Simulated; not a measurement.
# Au3In3Eu3, PBE: a self-consistent calculation at fixed positions

Program: an electronic-structure code (development build), plane waves with its own PAW datasets. The cell is a known structure type with other elements put in, then strained and with its atoms displaced. It was generated, and needn't be a real material.

## Input

Lengths are in Å, energies in eV and positions fractional. Keys for the starting density, mixing and convergence are left out.

```yaml
crystal:
  lattice:
    - [7.824339, 0.017301, 0.013927]
    - [-3.897186, 6.759531, -0.022049]
    - [0.007777, -0.009727, 4.36423]
  atoms:
    - { symbol: Au, position: [0.043032, 0.00893, 0.492381] }
    - { symbol: In, position: [0.309485, 0.012992, 0.932729] }
    - { symbol: In, position: [0.755896, 0.758831, 0.959602] }
    - { symbol: In, position: [0.969785, 0.168175, 0.009882] }
    - { symbol: Au, position: [0.370084, 0.689749, 0.942166] }
    - { symbol: Au, position: [0.636364, 0.313979, 0.026755] }
    - { symbol: Eu, position: [0.569978, 0.978909, 0.466032] }
    - { symbol: Eu, position: [0.420796, 0.39759, 0.625834] }
    - { symbol: Eu, position: [0.995336, 0.604772, 0.523257] }
kpoints:
  mp_grid: { grid: [3, 3, 4], shift: [0.0, 0.5, 0.5] }
magnetization:
  spin_polarized: false
scf:
  occupations: { method: fermi_dirac }
  lower_state_search: "off"
hamiltonian:
  pseudopotentials: { kind: paw }
  xc: pbe
basis:
  ecutwfc: 420
```

## Result

- Free energy: -82525.0080 eV per cell, -9169.4453 eV per atom (its zero depends on the PAW datasets)
- Energy extrapolated to zero smearing: -82523.7030 eV per cell
- Valence electrons: 147
- k-points at the start of the run: 18
- Spin: not polarised

Electrons near each atom are the smooth valence density's integral over a sphere (radii in Å: Au 1.40, In 1.40, Eu 1.40). The spheres may overlap, only waves up to 11 Å⁻¹ are summed, and the values aren't ionic charges.

| Atom | Electrons |
|---|---|
| Au 1 | 17.94 |
| In 2 | 11.71 |
| In 3 | 11.54 |
| In 4 | 11.52 |
| Au 5 | 17.93 |
| Au 6 | 17.96 |
| Eu 7 | 14.79 |
| Eu 8 | 14.83 |
| Eu 9 | 14.68 |

Long-wave Fourier components of the smooth valence density, as its integral over the cell times exp(-iG·r), in electrons:

| h k l | d, Å | Re | Im |
|---|---|---|---|
| 1 0 0 | 6.787 | -10.6 | -1.51 |
| 0 1 0 | 6.768 | 12.9 | 1.84 |
| 1 -1 0 | 6.761 | 4.57 | -6.96 |
| 0 0 1 | 4.364 | 8.64 | 16.1 |
| 1 1 0 | 3.916 | 17.0 | 1.28 |
| 2 -1 0 | 3.912 | 20.3 | -5.03 |
| 1 -2 0 | 3.901 | 20.2 | 13.9 |
| 1 -1 1 | 3.676 | -4.72 | 13.5 |
| 0 1 -1 | 3.675 | -1.64 | 5.11 |
| 1 0 1 | 3.672 | -7.73 | -1.51 |
| 1 0 -1 | 3.669 | -30.0 | 13.5 |
| 0 1 1 | 3.660 | -11.5 | -11.3 |
| 1 -1 -1 | 3.658 | -6.46 | -2.48 |
| 2 0 0 | 3.393 | 24.9 | 4.19 |

This state isn't known to be the ground state.
